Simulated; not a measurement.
# CoP, PBE +U: a self-consistent calculation at fixed positions

Program: an electronic-structure code (development build), plane waves with its own PAW datasets. The cell is a known structure type with other elements put in, at an estimated volume. It was generated, and needn't be a real material.

## Input

Lengths are in Å, energies in eV and positions fractional. Keys for the starting density, mixing and convergence are left out.

```yaml
crystal:
  lattice:
    - [0.0, 2.5176688, 2.5176688]
    - [2.5176688, 0.0, 2.5176688]
    - [2.5176688, 2.5176688, 0.0]
  atoms:
    - { symbol: Co, position: [0.0, 0.0, 0.0], spin: 4.0 }
    - { symbol: P, position: [0.5, 0.5, 0.5] }
kpoints:
  mp_grid: { grid: [6, 6, 6], shift: [0.0, 0.0, 0.0] }
magnetization:
  spin_polarized: true
scf:
  occupations: { method: fermi_dirac }
hamiltonian:
  pseudopotentials: { kind: paw }
  xc: pbe
  hubbard:
    projectors: all-electron-ortho-atomic
    sites: [{ species: Co, l: d, u_eff: 3.45 }]
basis:
  ecutwfc: 420
```

## Result

- Free energy: -5879.5241 eV per cell, -2939.7620 eV per atom (its zero depends on the PAW datasets)
- Energy extrapolated to zero smearing: -5879.5107 eV per cell
- Valence electrons: 22
- k-points at the start of the run: 112 (the crystal's symmetry wasn't imposed)
- Spin: collinear
- Total spin moment of the cell: about 2.0 μB

Electrons near each atom are the smooth valence density's integral over a sphere (radii in Å: Co 1.39, P 1.39). The spheres may overlap, only waves up to 11 Å⁻¹ are summed, and the values aren't ionic charges. The spin moments are the program's own, from other spheres that don't overlap.

| Atom | Electrons | Spin moment, μB |
|---|---|---|
| Co 1 | 16.37 | 2.11 |
| P 2 | 4.47 | -0.14 |

Eigenvalues of the Hubbard occupation matrices (spin up; spin down):

- Co 1 3d: 0.93 0.93 0.99 0.99 0.99; 0.07 0.36 0.36 0.97 0.97

Long-wave Fourier components of the smooth valence density, as its integral over the cell times exp(-iG·r), in electrons:

| h k l | d, Å | Re | Im |
|---|---|---|---|
| 0 1 0 | 2.907 | 10.7 | 0.00 |
| 1 0 0 | 2.907 | 10.7 | 0.00 |
| 1 1 1 | 2.907 | 10.7 | 0.00 |
| 0 0 1 | 2.907 | 10.7 | 0.00 |
| 0 1 1 | 2.518 | 12.3 | 0.00 |
| 1 0 1 | 2.518 | 12.3 | 0.00 |
| 1 1 0 | 2.518 | 12.3 | 0.00 |
| 0 1 -1 | 1.780 | 8.58 | 0.00 |
| 1 0 -1 | 1.780 | 8.71 | 0.00 |
| 1 1 2 | 1.780 | 8.58 | 0.00 |
| 1 2 1 | 1.780 | 8.58 | 0.00 |
| 1 -1 0 | 1.780 | 8.71 | 0.00 |
| 2 1 1 | 1.780 | 8.71 | 0.00 |
| 0 2 1 | 1.518 | 7.42 | 0.00 |

This state isn't known to be the ground state.
